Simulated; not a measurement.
# Y3Ag3Mg3, a composed functional: a self-consistent calculation at fixed positions

Program: an electronic-structure code (development build), plane waves with its own PAW datasets. The cell is a slab in vacuum. It was generated, and needn't be a real material.

## Input

Lengths are in Å, energies in eV and positions fractional. Keys for the starting density, mixing and convergence are left out.

```yaml
crystal:
  lattice:
    - [8.324077, 0.0, 0.0]
    - [1.261709, -8.309764, 0.0]
    - [0.0, 0.0, 18.51121058]
  atoms:
    - { symbol: "Y", position: [0.745002, 0.257976, 0.4979373] }
    - { symbol: "Y", position: [0.505182, 0.927374, 0.48210544] }
    - { symbol: "Y", position: [0.086766, 0.507415, 0.47360586] }
    - { symbol: Ag, position: [0.385877, 0.282507, 0.45918121] }
    - { symbol: Ag, position: [0.750831, 0.604132, 0.47140105] }
    - { symbol: Ag, position: [0.21131, 0.816371, 0.54081879] }
    - { symbol: Mg, position: [0.451772, 0.544478, 0.53544888] }
    - { symbol: Mg, position: [0.9001, 0.872811, 0.4913121] }
    - { symbol: Mg, position: [0.119195, 0.108228, 0.49727136] }
kpoints:
  mp_grid: { grid: [3, 2, 1], shift: [0.5, 0.5, 0.0] }
magnetization:
  spin_polarized: false
scf:
  occupations: { method: fermi_dirac, width: 0.1329 }
  lower_state_search: "off"
hamiltonian:
  pseudopotentials: { kind: paw }
  xc: { exchange: { rpbe: 0.14, rpw86: 0.86 }, correlation: pbe }
efield:
  axis: 3
  dipole_correction: true
  amplitude: 0.215
basis:
  ecutwfc: 420
```

## Result

- Free energy: -40334.7497 eV per cell, -4481.6389 eV per atom (its zero depends on the PAW datasets)
- Energy extrapolated to zero smearing: -40334.4114 eV per cell
- Valence electrons: 120
- k-points at the start of the run: 3
- Spin: not polarised

Electrons near each atom are the smooth valence density's integral over a sphere (radii in Å: Y 1.40, Ag 1.40, Mg 1.40). The spheres may overlap, only waves up to 11 Å⁻¹ are summed, and the values aren't ionic charges.

| Atom | Electrons |
|---|---|
| Y 1 | 8.76 |
| Y 2 | 8.74 |
| Y 3 | 8.78 |
| Ag 4 | 18.09 |
| Ag 5 | 18.11 |
| Ag 6 | 18.10 |
| Mg 7 | 8.91 |
| Mg 8 | 8.96 |
| Mg 9 | 8.96 |

Long-wave Fourier components of the smooth valence density, as the integral over the cell of the density times exp(-iG·r), in electrons:

| h k l | d, Å | Re | Im |
|---|---|---|---|
| 0 0 1 | 18.511 | -116 | -5.10 |
| 0 0 2 | 9.256 | 105 | 9.47 |
| 0 1 0 | 8.310 | -7.24 | 8.20 |
| 1 0 0 | 8.230 | -5.27 | -9.95 |
| 0 1 1 | 7.581 | 0.17 | -4.46 |
| 0 1 -1 | 7.581 | 13.3 | -11.4 |
| 1 0 1 | 7.520 | 9.54 | 10.9 |
| 1 0 -1 | 7.520 | -0.08 | 7.34 |
| 1 1 0 | 6.343 | 2.90 | -0.25 |
| 0 1 2 | 6.183 | 6.81 | 0.69 |
| 0 1 -2 | 6.183 | -17.5 | 13.6 |
| 0 0 3 | 6.170 | -89.1 | -12.7 |
| 1 0 2 | 6.150 | -12.3 | -9.97 |
| 1 0 -2 | 6.150 | 5.87 | -3.53 |

This state isn't known to be the ground state.
